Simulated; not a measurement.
# B10F6, a composed functional: a self-consistent calculation at fixed positions

Program: an electronic-structure code (development build), plane waves with its own PAW datasets. The cell is a crystal's, with a point defect. It was generated, and needn't be a real material.

## Input

Lengths are in Å, energies in eV and positions fractional. Keys for the starting density, mixing and convergence are left out.

```yaml
crystal:
  lattice:
    - [3.311705, 2.718142, -0.035063]
    - [3.411011, -2.840495, -0.018539]
    - [0.054687, 0.020771, -6.919198]
  atoms:
    - { symbol: B, position: [0.546712, 0.019248, 0.740976] }
    - { symbol: B, position: [0.37126, 0.027286, 0.250636] }
    - { symbol: B, position: [0.043662, 0.589675, 0.22843] }
    - { symbol: B, position: [0.964354, 0.429461, 0.7616] }
    - { symbol: B, position: [0.201492, 0.737757, 0.435957] }
    - { symbol: B, position: [0.825371, 0.196786, 0.965883] }
    - { symbol: B, position: [0.741515, 0.24286, 0.546891] }
    - { symbol: F, position: [0.178268, 0.848925, 0.041363] }
    - { symbol: B, position: [0.484109, 0.531603, 0.735823] }
    - { symbol: B, position: [0.485207, 0.51133, 0.243315] }
    - { symbol: B, position: [0.686103, 0.687313, 0.987638] }
    - { symbol: F, position: [0.262889, 0.271954, 0.45901] }
    - { symbol: F, position: [0.247435, 0.276342, 0.973126] }
    - { symbol: F, position: [0.749901, 0.66117, 0.51192] }
    - { symbol: F, position: [0.139059, 0.888461, 0.738336] }
    - { symbol: F, position: [0.853272, 0.108897, 0.248332] }
kpoints:
  mp_grid: { grid: [4, 4, 3], shift: [0.5, 0.0, 0.0] }
magnetization:
  spin_polarized: false
scf:
  occupations: { method: methfessel_paxton, width: 0.0262 }
  lower_state_search: "off"
hamiltonian:
  pseudopotentials: { kind: paw }
  xc:
    exchange: { pbe: { weight: 1.0, kappa: 0.634, mu: 0.1759 } }
    correlation: pbesol
basis:
  ecutwfc: 420
```

## Result

- Free energy: -6339.7848 eV per cell, -396.2365 eV per atom (its zero depends on the PAW datasets)
- Energy extrapolated to zero smearing: -6339.7847 eV per cell
- Valence electrons: 72
- k-points at the start of the run: 24
- Spin: not polarised

Electrons near each atom are the smooth valence density's integral over a sphere (radii in Å: B 1.15, F 0.96). The spheres may overlap, only waves up to 11 Å⁻¹ are summed, and the values aren't ionic charges.

| Atom | Electrons |
|---|---|
| B 1 | 2.37 |
| B 2 | 2.37 |
| B 3 | 2.62 |
| B 4 | 2.57 |
| B 5 | 2.58 |
| B 6 | 2.43 |
| B 7 | 2.48 |
| F 8 | 6.71 |
| B 9 | 2.53 |
| B 10 | 2.56 |
| B 11 | 2.44 |
| F 12 | 6.69 |
| F 13 | 6.69 |
| F 14 | 6.67 |
| F 15 | 6.65 |
| F 16 | 6.65 |

Long-wave Fourier components of the smooth valence density, as its integral over the cell times exp(-iG·r), in electrons:

| h k l | d, Å | Re | Im |
|---|---|---|---|
| 0 0 1 | 6.918 | 0.03 | -1.27 |
| 0 1 0 | 4.360 | 4.25 | -1.64 |
| 1 0 0 | 4.208 | 7.19 | -9.04 |
| 0 1 1 | 3.697 | 1.17 | -1.60 |
| 0 1 -1 | 3.679 | 9.56 | 0.40 |
| 1 0 1 | 3.619 | 5.55 | -8.58 |
| 1 0 -1 | 3.571 | 0.16 | -7.09 |
| 0 0 2 | 3.459 | 5.68 | 0.51 |
| 1 1 0 | 3.359 | 2.27 | -2.13 |
| 1 1 1 | 3.041 | 10.4 | -1.24 |
| 1 1 -1 | 3.003 | 3.81 | 1.46 |
| 1 -1 0 | 2.778 | 8.45 | -5.68 |
| 0 1 2 | 2.717 | -1.36 | -3.54 |
| 0 1 -2 | 2.703 | -13.5 | 0.66 |

This state isn't known to be the ground state.
